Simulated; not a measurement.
# SrCd2Sb2, r2SCAN: a self-consistent calculation at fixed positions

Program: an electronic-structure code (development build), plane waves with its own PAW datasets. The cell matches entry 7221362 of the Crystallography Open Database, at 1.047 times its volume per atom.

## Input

Lengths are in Å, energies in eV and positions fractional. Keys for the starting density, mixing and convergence are left out.

```yaml
crystal:
  lattice:
    - [2.390657, 4.140735, 0.0]
    - [-2.390657, 4.140735, 0.0]
    - [0.0, 0.0, 7.942118]
  atoms:
    - { symbol: Sr, position: [0.0, 0.0, 0.0] }
    - { symbol: Cd, position: [0.3333, 0.3334, 0.6308] }
    - { symbol: Cd, position: [0.6667, 0.6666, 0.3692] }
    - { symbol: Sb, position: [0.3333, 0.3334, 0.2508] }
    - { symbol: Sb, position: [0.6667, 0.6666, 0.7492] }
kpoints:
  mp_grid: { grid: [4, 4, 3], shift: [0.0, 0.0, 0.0] }
magnetization:
  spin_polarized: false
scf:
  occupations: { method: fermi_dirac }
  lower_state_search: "off"
hamiltonian:
  pseudopotentials: { kind: paw }
  xc: r2scan
basis:
  ecutwfc: 500
```

## Result

- Free energy: -33092.8932 eV per cell, -6618.5786 eV per atom (its zero depends on the PAW datasets)
- Energy extrapolated to zero smearing: -33092.8884 eV per cell
- Valence electrons: 80
- k-points at the start of the run: 17
- Spin: not polarised

Electrons near each atom are the smooth valence density's integral over a sphere (radii in Å: Sr 1.40, Cd 1.40, Sb 1.40). The spheres may overlap, only waves up to 11 Å⁻¹ are summed, and the values aren't ionic charges.

| Atom | Electrons |
|---|---|
| Sr 1 | 7.98 |
| Cd 2 | 18.66 |
| Cd 3 | 18.66 |
| Sb 4 | 13.22 |
| Sb 5 | 13.22 |

Long-wave Fourier components of the smooth valence density, as its integral over the cell times exp(-iG·r), in electrons:

| h k l | d, Å | Re | Im |
|---|---|---|---|
| 0 0 1 | 7.942 | -17.0 | 0.00 |
| 0 1 0 | 4.141 | -20.9 | 0.00 |
| 1 0 0 | 4.141 | -20.9 | 0.00 |
| 1 1 0 | 4.141 | -20.9 | 0.00 |
| 0 0 2 | 3.971 | -18.1 | 0.00 |
| 0 1 1 | 3.672 | 17.1 | 0.00 |
| 0 1 -1 | 3.672 | 14.8 | 0.00 |
| 1 0 1 | 3.672 | 17.1 | 0.00 |
| 1 0 -1 | 3.672 | 14.7 | 0.00 |
| 1 1 1 | 3.672 | 14.7 | 0.00 |
| 1 1 -1 | 3.672 | 17.1 | 0.00 |
| 0 1 2 | 2.866 | -8.51 | 0.00 |
| 0 1 -2 | 2.866 | 36.3 | 0.00 |
| 1 0 2 | 2.866 | -8.53 | 0.00 |

This state isn't known to be the ground state.
